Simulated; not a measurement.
# Na4EuReO6, LDA: a self-consistent calculation at fixed positions

Program: an electronic-structure code (development build), plane waves with its own PAW datasets. The cell is a crystal's, with a point defect. It was generated, and needn't be a real material.

## Input

Lengths are in Å, energies in eV and positions fractional. Keys for the starting density, mixing and convergence are left out.

```yaml
crystal:
  lattice:
    - [3.188363, 4.523042, -0.083339]
    - [2.881513, -4.323157, 0.082959]
    - [2.145867, 0.170352, -5.477785]
  atoms:
    - { symbol: Na, position: [0.677239, 0.345847, 0.002354] }
    - { symbol: Na, position: [0.312394, 0.658597, 0.01688] }
    - { symbol: Eu, position: [0.795979, 0.17996, 0.497949] }
    - { symbol: Na, position: [0.163711, 0.842944, 0.490141] }
    - { symbol: Na, position: [0.487475, 0.4972, 0.513895] }
    - { symbol: Re, position: [0.031403, 0.009823, 0.986871] }
    - { symbol: O, position: [0.697087, 0.953825, 0.203907] }
    - { symbol: O, position: [0.059607, 0.338878, 0.776482] }
    - { symbol: O, position: [0.368663, 0.062197, 0.809646] }
    - { symbol: O, position: [0.944759, 0.687056, 0.202443] }
    - { symbol: O, position: [0.790088, 0.817139, 0.790706] }
    - { symbol: O, position: [0.209552, 0.196968, 0.210204] }
kpoints:
  mp_grid: { grid: [4, 4, 4], shift: [0.0, 0.0, 0.5] }
magnetization:
  spin_polarized: false
scf:
  occupations: { method: fermi_dirac, width: 0.022 }
  lower_state_search: "off"
hamiltonian:
  pseudopotentials: { kind: paw }
  xc: lda
basis:
  ecutwfc: 420
```

## Result

- Free energy: -28370.5556 eV per cell, -2364.2130 eV per atom (its zero depends on the PAW datasets)
- Energy extrapolated to zero smearing: -28370.4935 eV per cell
- Valence electrons: 104
- k-points at the start of the run: 32
- Spin: not polarised

Electrons near each atom are the smooth valence density's integral over a sphere (radii in Å: Na 1.40, Eu 1.40, Re 1.40, O 0.95). The spheres may overlap, only waves up to 11 Å⁻¹ are summed, and the values aren't ionic charges.

| Atom | Electrons |
|---|---|
| Na 1 | 8.64 |
| Na 2 | 8.73 |
| Eu 3 | 14.93 |
| Na 4 | 8.55 |
| Na 5 | 8.49 |
| Re 6 | 15.34 |
| O 7 | 5.77 |
| O 8 | 5.74 |
| O 9 | 5.81 |
| O 10 | 5.84 |
| O 11 | 5.64 |
| O 12 | 5.68 |

Long-wave Fourier components of the smooth valence density, as its integral over the cell times exp(-iG·r), in electrons:

| h k l | d, Å | Re | Im |
|---|---|---|---|
| 0 0 1 | 5.475 | 7.33 | 0.06 |
| 1 0 0 | 4.867 | 12.3 | 4.02 |
| 0 1 0 | 4.653 | 13.9 | -6.31 |
| 1 0 1 | 4.447 | 6.91 | -8.37 |
| 1 -1 0 | 4.413 | 4.89 | 0.92 |
| 0 1 1 | 4.167 | 7.00 | 4.43 |
| 1 -1 1 | 3.500 | 5.99 | -3.73 |
| 1 -1 -1 | 3.376 | 8.25 | -3.61 |
| 1 0 -1 | 3.153 | 2.71 | -3.74 |
| 0 1 -1 | 3.139 | -1.04 | 3.89 |
| 1 1 1 | 2.990 | -1.43 | -4.47 |
| 1 1 0 | 2.823 | 22.1 | 2.70 |
| 1 0 2 | 2.821 | -3.07 | 1.70 |
| 0 0 2 | 2.737 | 19.7 | -0.85 |

This state isn't known to be the ground state.
